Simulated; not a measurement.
# CoNaF2, B3LYP: a self-consistent calculation at fixed positions

Program: an electronic-structure code (development build), plane waves with its own PAW datasets. The cell is a known structure type with other elements put in, then strained and with its atoms displaced. It was generated, and needn't be a real material.

## Input

Lengths are in Å, energies in eV and positions fractional. Keys for the starting density, mixing and convergence are left out.

```yaml
crystal:
  lattice:
    - [1.521309, 2.624254, 0.013992]
    - [-1.538619, 2.634248, 0.001838]
    - [0.027907, -1.736184, 5.537229]
  atoms:
    - { symbol: Co, position: [0.546648, 0.49931, 0.490695], spin: 3.0 }
    - { symbol: Na, position: [0.949529, 0.034605, 0.022466], spin: 0.0 }
    - { symbol: F, position: [0.225954, 0.272137, 0.702092], spin: 0.0 }
    - { symbol: F, position: [0.771386, 0.777956, 0.276165], spin: 0.0 }
kpoints:
  mp_grid: { grid: [4, 4, 2], shift: [0, 0, 0] }
magnetization:
  spin_polarized: true
scf:
  occupations: { method: fermi_dirac }
hamiltonian:
  pseudopotentials: { kind: paw }
  xc: b3lyp
basis:
  ecutwfc: 420
```

## Result

The hybrid ran on the mesh above. Its free energy and density were then corrected to a 7×7×3 mesh, by adding the change that a BLYP run showed between the two meshes.

- Free energy: -8245.0416 eV per cell, -2061.2604 eV per atom (its zero depends on the PAW datasets)
- Valence electrons: 40
- k-points at the start of the run: 20
- Spin: collinear
- Total spin moment of the cell: about 2.1 μB

Electrons near each atom are the smooth valence density's integral over a sphere (radii in Å: Co 1.39, Na 1.40, F 0.96). The spheres may overlap, only waves up to 11 Å⁻¹ are summed, and the values aren't ionic charges. The spin moments are the program's own, from other spheres that don't overlap.

| Atom | Electrons | Spin moment, μB |
|---|---|---|
| Co 1 | 16.60 | 1.84 |
| Na 2 | 8.46 | 0.00 |
| F 3 | 6.77 | 0.04 |
| F 4 | 6.80 | 0.04 |

Long-wave Fourier components of the smooth valence density, as its integral over the cell times exp(-iG·r), in electrons:

| h k l | d, Å | Re | Im |
|---|---|---|---|
| 0 0 1 | 5.542 | -10.5 | -2.21 |
| 0 0 2 | 2.771 | 8.85 | -1.66 |
| 0 1 0 | 2.618 | -5.50 | -1.44 |
| 1 0 0 | 2.609 | -3.89 | 5.39 |
| 1 1 -1 | 2.595 | -4.28 | 5.35 |
| 0 1 -1 | 2.530 | 8.28 | 1.07 |
| 1 1 0 | 2.511 | 7.55 | -1.22 |
| 1 0 -1 | 2.506 | 6.53 | -0.66 |
| 1 0 1 | 2.237 | 24.4 | -0.82 |
| 0 1 1 | 2.232 | 24.7 | -2.11 |
| 1 1 -2 | 2.216 | 23.2 | -4.45 |
| 0 1 -2 | 2.077 | -1.17 | 0.46 |
| 1 1 1 | 2.068 | -1.21 | 1.83 |
| 1 0 -2 | 2.056 | -2.14 | 6.75 |

This state isn't known to be the ground state. A hybrid can settle in a wrong state on a partly filled d or f shell, so these values are doubtful.
